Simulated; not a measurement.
# Ni4Sn4, revPBE: a self-consistent calculation at fixed positions

Program: an electronic-structure code (development build), plane waves with its own PAW datasets. The cell is a crystal's, with a point defect. It was generated, and needn't be a real material.

## Input

Lengths are in Å, energies in eV and positions fractional. Keys for the starting density, mixing and convergence are left out.

```yaml
crystal:
  lattice:
    - [6.028074, 3.479636, -0.015673]
    - [-2.01004, 3.480817, -0.006857]
    - [-0.005578, -0.013242, 5.081259]
  atoms:
    - { symbol: Ni, position: [0.001777, 0.029687, 0.023189] }
    - { symbol: Ni, position: [0.496384, 0.490548, 0.029466] }
    - { symbol: Ni, position: [0.954785, 0.049242, 0.526148] }
    - { symbol: Sn, position: [0.487685, 0.514769, 0.5106] }
    - { symbol: Ni, position: [0.192186, 0.56931, 0.271313] }
    - { symbol: Sn, position: [0.685298, 0.984243, 0.252627] }
    - { symbol: Sn, position: [0.319508, 0.000665, 0.786921] }
    - { symbol: Sn, position: [0.858025, 0.445753, 0.794312] }
kpoints:
  mp_grid: { grid: [3, 5, 4], shift: [0.5, 0.5, 0.5] }
magnetization:
  spin_polarized: false
scf:
  occupations: { method: fermi_dirac }
  lower_state_search: "off"
hamiltonian:
  pseudopotentials: { kind: paw }
  xc: revpbe
basis:
  ecutwfc: 420
```

## Result

- Free energy: -47491.3690 eV per cell, -5936.4211 eV per atom (its zero depends on the PAW datasets)
- Energy extrapolated to zero smearing: -47491.2842 eV per cell
- Valence electrons: 128
- k-points at the start of the run: 30
- Spin: not polarised

Electrons near each atom are the smooth valence density's integral over a sphere (radii in Å: Ni 1.38, Sn 1.40). The spheres may overlap, only waves up to 11 Å⁻¹ are summed, and the values aren't ionic charges.

| Atom | Electrons |
|---|---|
| Ni 1 | 17.92 |
| Ni 2 | 17.88 |
| Ni 3 | 17.92 |
| Sn 4 | 12.70 |
| Ni 5 | 17.38 |
| Sn 6 | 12.55 |
| Sn 7 | 12.40 |
| Sn 8 | 12.54 |

Long-wave Fourier components of the smooth valence density, as the integral over the cell of the density times exp(-iG·r), in electrons:

| h k l | d, Å | Re | Im |
|---|---|---|---|
| 1 0 0 | 6.960 | 7.67 | -2.85 |
| 0 0 1 | 5.081 | 8.07 | -7.49 |
| 1 0 -1 | 4.113 | 0.06 | -5.11 |
| 1 0 1 | 4.095 | -8.60 | 0.76 |
| 0 1 0 | 4.019 | 1.07 | -3.47 |
| 1 -1 0 | 3.481 | 25.1 | 17.6 |
| 1 1 0 | 3.481 | 42.2 | 3.42 |
| 2 0 0 | 3.480 | 25.4 | 9.36 |
| 0 1 -1 | 3.158 | -13.0 | -8.43 |
| 0 1 1 | 3.147 | 6.03 | 5.33 |
| 1 1 -1 | 2.878 | -30.4 | -2.09 |
| 2 0 -1 | 2.877 | 36.1 | -10.1 |
| 1 -1 1 | 2.873 | 32.7 | -10.8 |
| 1 -1 -1 | 2.871 | -20.1 | -11.2 |

This state isn't known to be the ground state. Spin polarisation was switched off, and a magnetic state may lie much lower.
